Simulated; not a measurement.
# Sb2NdNi2, r2SCAN: a self-consistent calculation at fixed positions

Program: an electronic-structure code (development build), plane waves with its own PAW datasets. The cell is strained, with displaced atoms. It was generated, and needn't be a real material.

## Input

Lengths are in Å, energies in eV and positions fractional. Keys for the starting density, mixing and convergence are left out.

```yaml
crystal:
  lattice:
    - [0.07032, 4.114827, -0.021308]
    - [4.335019, 0.07032, -0.010181]
    - [2.214409, 2.117144, -5.034265]
  atoms:
    - { symbol: Sb, position: [0.385255, 0.360444, 0.257244] }
    - { symbol: Sb, position: [0.625964, 0.62167, 0.752866] }
    - { symbol: Nd, position: [0.006591, 0.995, 0.992371] }
    - { symbol: Ni, position: [0.753893, 0.24467, 0.508264] }
    - { symbol: Ni, position: [0.241364, 0.745246, 0.507091] }
kpoints:
  mp_grid: { grid: [5, 5, 4], shift: [0.0, 0.5, 0.5] }
magnetization:
  spin_polarized: false
scf:
  occupations: { method: fermi_dirac }
  lower_state_search: standard
hamiltonian:
  pseudopotentials: { kind: paw }
  xc: r2scan
basis:
  ecutwfc: 500
```

## Result

- Free energy: -32033.6467 eV per cell, -6406.7293 eV per atom (its zero depends on the PAW datasets)
- Energy extrapolated to zero smearing: -32033.4578 eV per cell
- Valence electrons: 80
- k-points at the start of the run: 50
- Spin: not polarised

Electrons near each atom are the smooth valence density's integral over a sphere (radii in Å: Sb 1.40, Nd 1.40, Ni 1.38). The spheres may overlap, only waves up to 11 Å⁻¹ are summed, and the values aren't ionic charges.

| Atom | Electrons |
|---|---|
| Sb 1 | 13.62 |
| Sb 2 | 13.65 |
| Nd 3 | 11.62 |
| Ni 4 | 18.03 |
| Ni 5 | 18.03 |

Long-wave Fourier components of the smooth valence density, as its integral over the cell times exp(-iG·r), in electrons:

| h k l | d, Å | Re | Im |
|---|---|---|---|
| 0 0 1 | 5.018 | -22.4 | 2.08 |
| 0 1 1 | 3.985 | -6.84 | 0.32 |
| 0 1 0 | 3.972 | -5.91 | -0.55 |
| 1 0 1 | 3.819 | -7.09 | 1.06 |
| 1 0 0 | 3.793 | -5.71 | 0.21 |
| 1 1 1 | 3.034 | -3.00 | 0.10 |
| 1 -1 0 | 2.935 | -3.49 | -1.61 |
| 0 1 2 | 2.654 | 16.5 | 0.63 |
| 0 1 -1 | 2.642 | 17.1 | 0.93 |
| 1 1 2 | 2.608 | 30.4 | -0.79 |
| 1 0 2 | 2.608 | 18.2 | -0.95 |
| 1 1 0 | 2.584 | 30.4 | 1.13 |
| 1 0 -1 | 2.583 | 15.1 | -0.56 |
| 1 -1 1 | 2.538 | 28.8 | -1.59 |

This state isn't known to be the ground state.
